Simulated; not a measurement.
# YbP2Ni2, PBE: a self-consistent calculation at fixed positions

Program: an electronic-structure code (development build), plane waves with its own PAW datasets. The cell is strained, with displaced atoms. It was generated, and needn't be a real material.

## Input

Lengths are in Å, energies in eV and positions fractional. Keys for the starting density, mixing and convergence are left out.

```yaml
crystal:
  lattice:
    - [-0.065027, 3.801324, 0.035997]
    - [3.679176, -0.065027, 0.037437]
    - [1.76154, 1.824365, -4.476557]
  atoms:
    - { symbol: Yb, position: [0.041477, 0.991832, 0.019337] }
    - { symbol: P, position: [0.334219, 0.364084, 0.230667] }
    - { symbol: P, position: [0.629991, 0.631018, 0.7629] }
    - { symbol: Ni, position: [0.76154, 0.220237, 0.423256] }
    - { symbol: Ni, position: [0.252385, 0.750603, 0.503168] }
kpoints:
  mp_grid: { grid: [5, 5, 4], shift: [0.0, 0.0, 0.5] }
magnetization:
  spin_polarized: false
scf:
  occupations: { method: fermi_dirac }
  lower_state_search: "off"
hamiltonian:
  pseudopotentials: { kind: paw }
  xc: pbe
basis:
  ecutwfc: 420
```

## Result

- Free energy: -26988.6165 eV per cell, -5397.7233 eV per atom (its zero depends on the PAW datasets)
- Energy extrapolated to zero smearing: -26988.5560 eV per cell
- Valence electrons: 70
- k-points at the start of the run: 50
- Spin: not polarised

Electrons near each atom are the smooth valence density's integral over a sphere (radii in Å: Yb 1.40, P 1.39, Ni 1.38). The spheres may overlap, only waves up to 11 Å⁻¹ are summed, and the values aren't ionic charges.

| Atom | Electrons |
|---|---|
| Yb 1 | 22.49 |
| P 2 | 5.84 |
| P 3 | 5.28 |
| Ni 4 | 18.61 |
| Ni 5 | 18.42 |

Long-wave Fourier components of the smooth valence density, as its integral over the cell times exp(-iG·r), in electrons:

| h k l | d, Å | Re | Im |
|---|---|---|---|
| 0 0 1 | 4.512 | -9.33 | -9.43 |
| 1 0 0 | 3.526 | 15.4 | -5.03 |
| 1 0 1 | 3.477 | 18.9 | -6.05 |
| 0 1 0 | 3.430 | 17.4 | 1.10 |
| 0 1 1 | 3.381 | 4.61 | -4.49 |
| 1 -1 0 | 2.690 | -8.08 | -0.96 |
| 1 1 1 | 2.597 | -6.68 | -11.1 |
| 1 0 -1 | 2.381 | 8.80 | 0.00 |
| 0 1 -1 | 2.352 | 18.4 | 1.86 |
| 1 0 2 | 2.336 | 2.82 | -10.9 |
| 1 -1 1 | 2.312 | 35.8 | -3.47 |
| 1 -1 -1 | 2.309 | 33.7 | -10.4 |
| 0 1 2 | 2.305 | 25.3 | 4.43 |
| 1 1 0 | 2.279 | 35.9 | -1.73 |

This state isn't known to be the ground state.
